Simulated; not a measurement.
# Ca2P2Cu2, PBE: a self-consistent calculation at fixed positions

Program: an electronic-structure code (development build), plane waves with its own PAW datasets. The cell is a known structure type with other elements put in, at an estimated volume. It was generated, and needn't be a real material.

## Input

Lengths are in Å, energies in eV and positions fractional. Keys for the starting density, mixing and convergence are left out.

```yaml
crystal:
  lattice:
    - [4.257341, 0.0, 0.0]
    - [-2.12867, 3.686966, 0.0]
    - [0.0, 0.0, 7.791575]
  atoms:
    - { symbol: Ca, position: [0.0, 0.0, 0.0] }
    - { symbol: Ca, position: [0.0, 0.0, 0.5] }
    - { symbol: P, position: [0.3333, 0.6667, 0.75] }
    - { symbol: P, position: [0.6666, 0.3333, 0.25] }
    - { symbol: Cu, position: [0.3333, 0.6667, 0.25] }
    - { symbol: Cu, position: [0.6666, 0.3333, 0.75] }
kpoints:
  mp_grid: { grid: [5, 5, 3], shift: [0.0, 0.0, 0.0] }
magnetization:
  spin_polarized: false
scf:
  occupations: { method: cold, width: 0.0109 }
  lower_state_search: "off"
hamiltonian:
  pseudopotentials: { kind: paw }
  xc: pbe
basis:
  ecutwfc: 420
```

## Result

- Free energy: -18400.3021 eV per cell, -3066.7170 eV per atom (its zero depends on the PAW datasets)
- Energy extrapolated to zero smearing: -18400.3021 eV per cell
- Valence electrons: 68
- k-points at the start of the run: 18
- Spin: not polarised

Electrons near each atom are the smooth valence density's integral over a sphere (radii in Å: Ca 1.40, P 1.39, Cu 1.40). The spheres may overlap, only waves up to 11 Å⁻¹ are summed, and the values aren't ionic charges.

| Atom | Electrons |
|---|---|
| Ca 1 | 8.44 |
| Ca 2 | 8.44 |
| P 3 | 4.53 |
| P 4 | 4.53 |
| Cu 5 | 18.50 |
| Cu 6 | 18.50 |

Long-wave Fourier components of the smooth valence density, as its integral over the cell times exp(-iG·r), in electrons:

| h k l | d, Å | Re | Im |
|---|---|---|---|
| 0 0 2 | 3.896 | -24.2 | 0.00 |
| 0 1 0 | 3.687 | -5.40 | 0.00 |
| 1 0 0 | 3.687 | -5.41 | -0.01 |
| 1 -1 0 | 3.687 | -5.41 | -0.01 |
| 0 1 1 | 3.333 | 22.5 | 0.00 |
| 0 1 -1 | 3.333 | -22.5 | 0.00 |
| 1 0 1 | 3.333 | -22.5 | -0.01 |
| 1 0 -1 | 3.333 | 22.5 | 0.01 |
| 1 -1 1 | 3.333 | 22.5 | 0.01 |
| 1 -1 -1 | 3.333 | -22.5 | -0.01 |
| 0 1 2 | 2.678 | 25.2 | 0.00 |
| 0 1 -2 | 2.678 | 25.2 | 0.00 |
| 1 0 2 | 2.678 | 25.2 | 0.00 |
| 1 0 -2 | 2.678 | 25.2 | 0.00 |

This state isn't known to be the ground state.
